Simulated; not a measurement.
# Ge2Mn2Er, r2SCAN: a self-consistent calculation at fixed positions

Program: an electronic-structure code (development build), plane waves with its own PAW datasets. The cell is a known structure type with other elements put in, then strained and with its atoms displaced. It was generated, and needn't be a real material.

## Input

Lengths are in Å, energies in eV and positions fractional. Keys for the starting density, mixing and convergence are left out.

```yaml
crystal:
  lattice:
    - [0.018863, 4.099432, 0.059753]
    - [4.170388, 0.018863, 0.014859]
    - [2.074585, 1.978558, -5.415467]
  atoms:
    - { symbol: Ge, position: [0.428292, 0.334974, 0.224724] }
    - { symbol: Ge, position: [0.540082, 0.671496, 0.735351] }
    - { symbol: Mn, position: [0.789054, 0.217375, 0.516817] }
    - { symbol: Mn, position: [0.284324, 0.690122, 0.503661] }
    - { symbol: Er, position: [0.879101, 0.147384, 0.96102] }
kpoints:
  mp_grid: { grid: [5, 5, 4], shift: [0.5, 0.0, 0.5] }
magnetization:
  spin_polarized: false
scf:
  occupations: { method: gaussian, width: 0.1185 }
  lower_state_search: standard
hamiltonian:
  pseudopotentials: { kind: paw }
  xc: r2scan
basis:
  ecutwfc: 500
```

## Result

- Free energy: -28506.8349 eV per cell, -5701.3670 eV per atom (its zero depends on the PAW datasets)
- Energy extrapolated to zero smearing: -28506.7528 eV per cell
- Valence electrons: 80
- k-points at the start of the run: 50
- Spin: not polarised

Electrons near each atom are the smooth valence density's integral over a sphere (radii in Å: Ge 1.40, Mn 1.40, Er 1.40). The spheres may overlap, only waves up to 11 Å⁻¹ are summed, and the values aren't ionic charges.

| Atom | Electrons |
|---|---|
| Ge 1 | 13.25 |
| Ge 2 | 13.66 |
| Mn 3 | 14.53 |
| Mn 4 | 14.83 |
| Er 5 | 20.15 |

Long-wave Fourier components of the smooth valence density, as its integral over the cell times exp(-iG·r), in electrons:

| h k l | d, Å | Re | Im |
|---|---|---|---|
| 0 0 1 | 5.451 | -7.39 | 6.41 |
| 0 1 0 | 3.904 | -2.77 | -13.9 |
| 0 1 1 | 3.886 | -3.52 | -12.0 |
| 1 0 0 | 3.873 | -8.18 | 9.45 |
| 1 0 1 | 3.799 | -0.38 | 12.6 |
| 1 1 1 | 2.936 | 12.6 | 5.10 |
| 1 -1 0 | 2.910 | -5.01 | 26.1 |
| 1 0 -1 | 2.759 | 18.2 | 6.59 |
| 0 1 -1 | 2.749 | 21.7 | -14.7 |
| 0 1 2 | 2.730 | 16.8 | -4.50 |
| 0 0 2 | 2.725 | 13.4 | -0.79 |
| 1 0 2 | 2.680 | 21.4 | 17.9 |
| 1 1 0 | 2.613 | 34.7 | -0.77 |
| 1 -1 -1 | 2.584 | 30.4 | 4.52 |

This state isn't known to be the ground state.
